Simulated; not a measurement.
# PtTb2Si4V6, PBE: a self-consistent calculation at fixed positions

Program: an electronic-structure code (development build), plane waves with its own PAW datasets. The cell is a known structure type with other elements put in, then strained and with its atoms displaced. It was generated, and needn't be a real material.

## Input

Lengths are in Å, energies in eV and positions fractional. Keys for the starting density, mixing and convergence are left out.

```yaml
crystal:
  lattice:
    - [4.090982, -0.004967, -0.048188]
    - [-2.049793, 3.511754, 0.042758]
    - [-2.244069, 1.260412, 16.900398]
  atoms:
    - { symbol: Pt, position: [0.980693, 0.996384, 0.0106] }
    - { symbol: Tb, position: [0.436632, 0.538302, 0.308769] }
    - { symbol: Tb, position: [0.511277, 0.406975, 0.700808] }
    - { symbol: Si, position: [0.10289, 0.865527, 0.399749] }
    - { symbol: Si, position: [0.863174, 0.102478, 0.598549] }
    - { symbol: V, position: [0.66391, 0.262002, 0.04584] }
    - { symbol: V, position: [0.262485, 0.620227, 0.956077] }
    - { symbol: V, position: [0.840454, 0.192774, 0.440066] }
    - { symbol: V, position: [0.198084, 0.761368, 0.570801] }
    - { symbol: Si, position: [0.743335, 0.262959, 0.219136] }
    - { symbol: Si, position: [0.343265, 0.793326, 0.801888] }
    - { symbol: V, position: [0.098338, 0.944376, 0.166322] }
    - { symbol: V, position: [0.918824, 0.961921, 0.857438] }
kpoints:
  mp_grid: { grid: [5, 5, 1], shift: [0.0, 0.5, 0.5] }
magnetization:
  spin_polarized: false
scf:
  occupations: { method: fermi_dirac }
  lower_state_search: "off"
hamiltonian:
  pseudopotentials: { kind: paw }
  xc: pbe
basis:
  ecutwfc: 420
```

## Result

- Free energy: -52415.8382 eV per cell, -4031.9876 eV per atom (its zero depends on the PAW datasets)
- Energy extrapolated to zero smearing: -52414.8885 eV per cell
- Valence electrons: 150
- k-points at the start of the run: 13
- Spin: not polarised

Electrons near each atom are the smooth valence density's integral over a sphere (radii in Å: Pt 1.40, Tb 1.40, Si 1.40, V 1.40). The spheres may overlap, only waves up to 11 Å⁻¹ are summed, and the values aren't ionic charges.

| Atom | Electrons |
|---|---|
| Pt 1 | 17.55 |
| Tb 2 | 17.05 |
| Tb 3 | 16.98 |
| Si 4 | 3.66 |
| Si 5 | 3.71 |
| V 6 | 12.51 |
| V 7 | 12.42 |
| V 8 | 12.12 |
| V 9 | 12.16 |
| Si 10 | 3.55 |
| Si 11 | 3.65 |
| V 12 | 12.06 |
| V 13 | 12.21 |

Long-wave Fourier components of the smooth valence density, as its integral over the cell times exp(-iG·r), in electrons:

| h k l | d, Å | Re | Im |
|---|---|---|---|
| 0 0 1 | 16.866 | 16.5 | -1.40 |
| 0 0 2 | 8.433 | 13.9 | 0.18 |
| 0 0 3 | 5.622 | 26.3 | 0.69 |
| 0 0 4 | 4.216 | 10.8 | -0.64 |
| 1 -1 -1 | 3.535 | 7.97 | -3.88 |
| 1 0 0 | 3.518 | 6.58 | -5.24 |
| 1 0 -1 | 3.504 | 15.1 | 4.76 |
| 0 1 0 | 3.498 | 5.59 | -0.53 |
| 1 -1 0 | 3.491 | 16.8 | 1.93 |
| 0 1 1 | 3.481 | 15.0 | -0.37 |
| 1 -1 -2 | 3.429 | 3.93 | 2.58 |
| 1 0 1 | 3.387 | 13.4 | -0.30 |
| 0 0 5 | 3.373 | 5.73 | -3.50 |
| 0 1 -1 | 3.372 | 19.6 | 2.94 |

This state isn't known to be the ground state.
